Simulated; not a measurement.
# URh3, PBE: a self-consistent calculation at fixed positions

Program: an electronic-structure code (development build), plane waves with its own PAW datasets. The cell matches entry 2310891 of the Crystallography Open Database, at 1.018 times its volume per atom.

## Input

Lengths are in Å, energies in eV and positions fractional. Keys for the starting density, mixing and convergence are left out.

```yaml
crystal:
  lattice:
    - [4.01538458, 0.0, 0.0]
    - [0.0, 4.01538458, 0.0]
    - [0.0, 0.0, 4.01538458]
  atoms:
    - { symbol: U, position: [0.0, 0.0, 0.0], spin: 1.78 }
    - { symbol: Rh, position: [0.0, 0.5, 0.5], spin: 1.78 }
    - { symbol: Rh, position: [0.5, 0.0, 0.5], spin: 1.78 }
    - { symbol: Rh, position: [0.5, 0.5, 0.0], spin: 1.78 }
kpoints:
  mp_grid: { grid: [5, 5, 5], shift: [0.5, 0.5, 0.5] }
magnetization:
  spin_polarized: true
scf:
  occupations: { method: methfessel_paxton, width: 0.0102 }
  lower_state_search: "off"
hamiltonian:
  pseudopotentials: { kind: paw }
  xc: pbe
basis:
  ecutwfc: 420
```

## Result

- Free energy: -33301.8635 eV per cell, -8325.4659 eV per atom (its zero depends on the PAW datasets)
- Valence electrons: 65
- Spin: collinear
- Total spin moment of the cell: about -0.1 μB

Electrons near each atom are the smooth valence density's integral over a sphere (radii in Å: U 1.40, Rh 1.40). The spheres may overlap, only waves up to 11 Å⁻¹ are summed, and the values aren't ionic charges. The spin moments are the program's own, from other spheres that don't overlap.

| Atom | Electrons | Spin moment, μB |
|---|---|---|
| U 1 | 11.13 | -0.07 |
| Rh 2 | 16.42 | 0.01 |
| Rh 3 | 16.42 | 0.01 |
| Rh 4 | 16.42 | 0.01 |

Long-wave Fourier components of the smooth valence density, as the integral over the cell of the density times exp(-iG·r), in electrons:

| h k l | d, Å | Re | Im |
|---|---|---|---|
| 0 0 1 | 4.015 | -4.96 | 0.00 |
| 0 1 0 | 4.015 | -4.96 | 0.00 |
| 1 0 0 | 4.015 | -4.96 | 0.00 |
| 0 1 1 | 2.839 | -5.32 | 0.00 |
| 0 1 -1 | 2.839 | -5.32 | 0.00 |
| 1 0 1 | 2.839 | -5.32 | 0.00 |
| 1 0 -1 | 2.839 | -5.32 | 0.00 |
| 1 1 0 | 2.839 | -5.32 | 0.00 |
| 1 -1 0 | 2.839 | -5.32 | 0.00 |
| 1 1 1 | 2.318 | 27.5 | 0.00 |
| 1 1 -1 | 2.318 | 27.5 | 0.00 |
| 1 -1 1 | 2.318 | 27.5 | 0.00 |
| 1 -1 -1 | 2.318 | 27.5 | 0.00 |
| 0 0 2 | 2.008 | 22.0 | 0.00 |

This state isn't known to be the ground state. An open f shell has many self-consistent states, and a run often ends in a higher one.
